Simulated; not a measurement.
# HfC5H15, a composed functional: a self-consistent calculation at fixed positions

Program: an electronic-structure code (development build), plane waves with its own PAW datasets. The system is an isolated atom, molecule or cluster in a periodic box.

## Input

Lengths are in Å, energies in eV and positions fractional. Keys for the starting density, mixing and convergence are left out.

```yaml
crystal:
  lattice:
    - [15.519668, 0.0, 0.0]
    - [0.0, 15.189896, 0.0]
    - [0.0, 0.0, 14.845687]
  atoms:
    - { symbol: Hf, position: [0.49803871, 0.495492902, 0.525697659] }
    - { symbol: C, position: [0.547456368, 0.365399123, 0.60951063] }
    - { symbol: H, position: [0.489370938, 0.317965984, 0.613422948] }
    - { symbol: H, position: [0.599603582, 0.334547539, 0.57287972] }
    - { symbol: H, position: [0.566456743, 0.385482124, 0.674661727] }
    - { symbol: C, position: [0.431665135, 0.619687057, 0.604597599] }
    - { symbol: H, position: [0.363032364, 0.613472373, 0.610991994] }
    - { symbol: H, position: [0.463774458, 0.625474938, 0.672715261] }
    - { symbol: H, position: [0.450115536, 0.682034016, 0.568849899] }
    - { symbol: C, position: [0.512493751, 0.499198471, 0.359518621] }
    - { symbol: H, position: [0.452551728, 0.47180587, 0.325338273] }
    - { symbol: H, position: [0.520221671, 0.567454082, 0.337308004] }
    - { symbol: H, position: [0.56620443, 0.459594648, 0.338335857] }
    - { symbol: C, position: [0.353264835, 0.430791599, 0.505213706] }
    - { symbol: H, position: [0.311209633, 0.449811881, 0.565054093] }
    - { symbol: H, position: [0.323023699, 0.452510079, 0.44397725] }
    - { symbol: H, position: [0.359593369, 0.358802857, 0.506542733] }
    - { symbol: C, position: [0.643087364, 0.56078164, 0.540589441] }
    - { symbol: H, position: [0.643600793, 0.598447401, 0.600797819] }
    - { symbol: H, position: [0.688790367, 0.508771846, 0.543574059] }
    - { symbol: H, position: [0.654262188, 0.60296662, 0.482063032] }
kpoints:
  mp_grid: { grid: [1, 1, 1], shift: [0.0, 0.0, 0.0] }
magnetization:
  spin_polarized: false
scf:
  occupations: { method: cold, width: 0.0226 }
  lower_state_search: "off"
hamiltonian:
  pseudopotentials: { kind: paw }
  xc:
    exchange: { pbe: { weight: 1.0, kappa: 1.072, mu: 0.1628 } }
    correlation: pbe
total_charge: 1
basis:
  ecutwfc: 420
```

## Result

- Free energy: -17115.4391 eV per cell, -815.0209 eV per atom (its zero depends on the PAW datasets)
- Energy extrapolated to zero smearing: -17115.4367 eV per cell
- Valence electrons: 60
- k-points at the start of the run: 1
- Spin: not polarised

Electrons near each atom are the smooth valence density's integral over a sphere (radii in Å: Hf 1.40, C 1.06, H 0.66). The spheres may overlap, only waves up to 11 Å⁻¹ are summed, and the values aren't ionic charges.

| Atom | Electrons |
|---|---|
| Hf 1 | 23.67 |
| C 2 | 4.30 |
| H 3 | 0.78 |
| H 4 | 0.87 |
| H 5 | 0.90 |
| C 6 | 4.27 |
| H 7 | 0.88 |
| H 8 | 0.81 |
| H 9 | 0.82 |
| C 10 | 4.28 |
| H 11 | 0.80 |
| H 12 | 0.85 |
| H 13 | 0.87 |
| C 14 | 4.24 |
| H 15 | 0.80 |
| H 16 | 0.87 |
| H 17 | 0.84 |
| C 18 | 4.34 |
| H 19 | 0.89 |
| H 20 | 0.89 |
| H 21 | 0.85 |

Long-wave Fourier components of the smooth valence density, as its integral over the cell times exp(-iG·r), in electrons:

| h k l | d, Å | Re | Im |
|---|---|---|---|
| 1 0 0 | 15.520 | -51.8 | -0.73 |
| 0 1 0 | 15.190 | -52.6 | -1.46 |
| 0 0 1 | 14.846 | -51.8 | 9.06 |
| 1 1 0 | 10.856 | 44.8 | 1.87 |
| 1 -1 0 | 10.856 | 46.5 | -0.90 |
| 1 0 1 | 10.728 | 44.3 | -6.57 |
| 1 0 -1 | 10.728 | 44.7 | 8.42 |
| 0 1 1 | 10.617 | 45.8 | -4.62 |
| 0 1 -1 | 10.617 | 46.0 | 7.33 |
| 1 1 1 | 8.763 | -38.2 | 4.45 |
| 1 1 -1 | 8.763 | -38.1 | -8.22 |
| 1 -1 1 | 8.763 | -40.7 | 3.78 |
| 1 -1 -1 | 8.763 | -41.5 | -2.68 |
| 2 0 0 | 7.760 | 34.3 | 0.64 |

This state isn't known to be the ground state.
